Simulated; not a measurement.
# H4, a composed functional: a self-consistent calculation at fixed positions

Program: an electronic-structure code (development build), plane waves with its own PAW datasets. The cell is strained, with displaced atoms. It was generated, and needn't be a real material.

## Input

Lengths are in Å, energies in eV and positions fractional. Keys for the starting density, mixing and convergence are left out.

```yaml
crystal:
  lattice:
    - [3.844468, 0.018624, 0.012652]
    - [-1.906105, 3.291232, -0.007997]
    - [0.02063, -0.003146, 6.33442]
  atoms:
    - { symbol: H, position: [0.34038, 0.665751, 0.119602] }
    - { symbol: H, position: [0.677664, 0.346831, 0.629585] }
    - { symbol: H, position: [0.322183, 0.661855, 0.383258] }
    - { symbol: H, position: [0.667459, 0.345282, 0.879364] }
kpoints:
  mp_grid: { grid: [5, 5, 3], shift: [0.0, 0.0, 0.0] }
magnetization:
  spin_polarized: false
scf:
  occupations: { method: fermi_dirac, width: 0.0153 }
  lower_state_search: "off"
hamiltonian:
  pseudopotentials: { kind: paw }
  xc: { exchange: { pbe: 0.88, rpbe: 0.12 }, correlation: vwn5 }
basis:
  ecutwfc: 420
```

## Result

- Free energy: -59.4497 eV per cell, -14.8624 eV per atom (its zero depends on the PAW datasets)
- Energy extrapolated to zero smearing: -59.4497 eV per cell
- Valence electrons: 4
- k-points at the start of the run: 38
- Spin: not polarised

Electrons near each atom are the smooth valence density's integral over a sphere (radii in Å: H 0.66). The spheres may overlap, only waves up to 11 Å⁻¹ are summed, and the values aren't ionic charges.

| Atom | Electrons |
|---|---|
| H 1 | 0.43 |
| H 2 | 0.44 |
| H 3 | 0.43 |
| H 4 | 0.44 |

Long-wave Fourier components of the smooth valence density, as its integral over the cell times exp(-iG·r), in electrons:

| h k l | d, Å | Re | Im |
|---|---|---|---|
| 0 0 1 | 6.334 | 0.03 | 0.05 |
| 1 0 0 | 3.336 | -1.19 | 0.02 |
| 1 -1 0 | 3.308 | -1.18 | -0.03 |
| 0 1 0 | 3.300 | -1.34 | 0.04 |
| 0 0 2 | 3.167 | -0.33 | 0.01 |
| 1 0 1 | 2.958 | -1.52 | 0.04 |
| 1 0 -1 | 2.946 | 1.40 | 0.04 |
| 1 -1 1 | 2.940 | 1.49 | -0.01 |
| 0 1 -1 | 2.928 | -1.39 | 0.04 |
| 0 1 1 | 2.926 | 1.38 | -0.09 |
| 1 -1 -1 | 2.925 | -1.41 | -0.03 |
| 1 0 2 | 2.303 | 0.12 | -0.06 |
| 1 -1 2 | 2.295 | 0.12 | 0.05 |
| 1 0 -2 | 2.291 | 0.07 | -0.08 |

This state isn't known to be the ground state.
